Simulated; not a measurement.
# O8Ta2Ga2, PBEsol with spin-orbit coupling: a self-consistent calculation at fixed positions

Program: an electronic-structure code (development build), plane waves with its own PAW datasets. The cell is a known structure type with other elements put in, at an estimated volume. It was generated, and needn't be a real material.

## Input

Lengths are in Å, energies in eV and positions fractional. Keys for the starting density, mixing and convergence are left out.

```yaml
crystal:
  lattice:
    - [-3.332641, 3.332641, 2.942679]
    - [3.332641, -3.332641, 2.942679]
    - [3.332641, 3.332641, -2.942679]
  atoms:
    - { symbol: O, position: [0.49, 0.32, 0.17] }
    - { symbol: O, position: [0.07, 0.4, 0.33] }
    - { symbol: O, position: [0.15, 0.32, 0.83] }
    - { symbol: O, position: [0.07, 0.74, 0.67] }
    - { symbol: O, position: [0.26, 0.93, 0.33] }
    - { symbol: O, position: [0.68, 0.51, 0.83] }
    - { symbol: O, position: [0.6, 0.93, 0.67] }
    - { symbol: O, position: [0.68, 0.85, 0.17] }
    - { symbol: Ta, position: [0.0, 0.0, 0.0] }
    - { symbol: Ta, position: [0.75, 0.25, 0.5] }
    - { symbol: Ga, position: [0.5, 0.5, 0.0] }
    - { symbol: Ga, position: [0.25, 0.75, 0.5] }
kpoints:
  mp_grid: { grid: [4, 4, 4], shift: [0.5, 0.5, 0.5] }
magnetization:
  noncollinear: true
  spin_orbit: true
scf:
  occupations: { method: gaussian, width: 0.2482 }
hamiltonian:
  pseudopotentials: { kind: paw_fr }
  xc: pbesol
basis:
  ecutwfc: 420
```

## Result

- Free energy: -31625.5696 eV per cell, -2635.4641 eV per atom (its zero depends on the PAW datasets)
- Energy extrapolated to zero smearing: -31625.5696 eV per cell
- Valence electrons: 100
- k-points at the start of the run: 64 (the crystal's symmetry wasn't imposed)
- Spin: spinor wavefunctions, with every site's spin moment under 0.01 μB

Electrons near each atom are the smooth valence density's integral over a sphere (radii in Å: O 0.95, Ta 1.40, Ga 1.40). The spheres may overlap, only waves up to 11 Å⁻¹ are summed, and the values aren't ionic charges.

| Atom | Electrons |
|---|---|
| O 1 | 5.93 |
| O 2 | 5.93 |
| O 3 | 5.93 |
| O 4 | 5.93 |
| O 5 | 5.93 |
| O 6 | 5.93 |
| O 7 | 5.93 |
| O 8 | 5.93 |
| Ta 9 | 10.93 |
| Ta 10 | 10.93 |
| Ga 11 | 17.74 |
| Ga 12 | 17.74 |

Long-wave Fourier components of the smooth valence density, as its integral over the cell times exp(-iG·r), in electrons:

| h k l | d, Å | Re | Im |
|---|---|---|---|
| 0 1 0 | 4.412 | -3.43 | 3.43 |
| 0 1 -1 | 4.412 | -3.43 | -3.43 |
| 1 0 0 | 4.412 | -3.43 | -3.43 |
| 1 0 -1 | 4.412 | -3.43 | 3.43 |
| 1 -1 1 | 3.333 | 41.8 | 0.00 |
| 1 -1 -1 | 3.333 | 41.8 | 0.00 |
| 0 1 1 | 2.659 | -10.4 | -10.4 |
| 0 1 -2 | 2.659 | -10.4 | 10.4 |
| 1 0 1 | 2.659 | -10.4 | 10.4 |
| 1 0 -2 | 2.659 | -10.4 | -10.4 |
| 1 -2 0 | 2.659 | -10.4 | 10.4 |
| 1 -2 1 | 2.659 | -10.4 | -10.4 |
| 2 -1 0 | 2.659 | -10.4 | 10.4 |
| 2 -1 -1 | 2.659 | -10.4 | -10.4 |

This state isn't known to be the ground state.
